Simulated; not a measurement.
# H12B4, PBE: a self-consistent calculation at fixed positions

Program: an electronic-structure code (development build), plane waves with its own PAW datasets. The cell is disordered. It was generated, and needn't be a real material.

## Input

Lengths are in Å, energies in eV and positions fractional. Keys for the starting density, mixing and convergence are left out.

```yaml
crystal:
  lattice:
    - [4.923234, -0.460337, -0.441318]
    - [-0.373418, 4.995694, -0.400746]
    - [0.174187, 0.749692, 6.476605]
  atoms:
    - { symbol: H, position: [0.343304, 0.778676, 0.508785] }
    - { symbol: H, position: [0.481879, 0.15728, 0.910837] }
    - { symbol: H, position: [0.155419, 0.463896, 0.578414] }
    - { symbol: H, position: [0.095236, 0.175978, 0.122403] }
    - { symbol: H, position: [0.844381, 0.558639, 0.132094] }
    - { symbol: H, position: [0.227634, 0.05514, 0.365725] }
    - { symbol: H, position: [0.88403, 0.614172, 0.704936] }
    - { symbol: H, position: [0.499568, 0.80623, 0.788617] }
    - { symbol: H, position: [0.988297, 0.351982, 0.333419] }
    - { symbol: H, position: [0.683976, 0.211341, 0.151247] }
    - { symbol: H, position: [0.31297, 0.064274, 0.66287] }
    - { symbol: H, position: [0.761094, 0.88608, 0.056836] }
    - { symbol: B, position: [0.912013, 0.16242, 0.789049] }
    - { symbol: B, position: [0.782555, 0.912322, 0.410335] }
    - { symbol: B, position: [0.290842, 0.778613, 0.100363] }
    - { symbol: B, position: [0.568574, 0.385898, 0.462984] }
kpoints:
  mp_grid: { grid: [4, 4, 3], shift: [0.5, 0.5, 0.0] }
magnetization:
  spin_polarized: false
scf:
  occupations: { method: fermi_dirac, width: 0.0372 }
  lower_state_search: "off"
hamiltonian:
  pseudopotentials: { kind: paw }
  xc: pbe
total_charge: -1
basis:
  ecutwfc: 420
```

## Result

- Free energy: -781.2966 eV per cell, -48.8310 eV per atom (its zero depends on the PAW datasets)
- Energy extrapolated to zero smearing: -781.2846 eV per cell
- Valence electrons: 25
- k-points at the start of the run: 24
- Spin: not polarised

Electrons near each atom are the smooth valence density's integral over a sphere (radii in Å: H 0.66, B 1.15). The spheres may overlap, only waves up to 11 Å⁻¹ are summed, and the values aren't ionic charges.

| Atom | Electrons |
|---|---|
| H 1 | 0.46 |
| H 2 | 0.46 |
| H 3 | 0.46 |
| H 4 | 0.46 |
| H 5 | 0.46 |
| H 6 | 0.46 |
| H 7 | 0.47 |
| H 8 | 0.46 |
| H 9 | 0.46 |
| H 10 | 0.46 |
| H 11 | 0.45 |
| H 12 | 0.46 |
| B 13 | 1.94 |
| B 14 | 1.95 |
| B 15 | 1.90 |
| B 16 | 1.94 |

Long-wave Fourier components of the smooth valence density, as its integral over the cell times exp(-iG·r), in electrons:

| h k l | d, Å | Re | Im |
|---|---|---|---|
| 0 0 1 | 6.503 | -1.73 | -1.21 |
| 0 1 0 | 4.961 | 2.58 | -0.71 |
| 1 0 0 | 4.890 | 0.24 | 1.40 |
| 1 0 -1 | 4.043 | 0.46 | -0.30 |
| 0 1 1 | 3.987 | 2.12 | 0.81 |
| 0 1 -1 | 3.903 | 0.66 | 0.43 |
| 1 -1 0 | 3.793 | -1.25 | 0.95 |
| 1 0 1 | 3.787 | 0.72 | -0.26 |
| 1 -1 -1 | 3.380 | -0.92 | 0.69 |
| 0 0 2 | 3.252 | 0.71 | -0.62 |
| 1 1 0 | 3.238 | 0.40 | -1.39 |
| 1 -1 1 | 3.181 | -1.94 | 0.17 |
| 1 1 -1 | 2.935 | -0.20 | 0.12 |
| 1 1 1 | 2.864 | 0.35 | -1.13 |

This state isn't known to be the ground state.
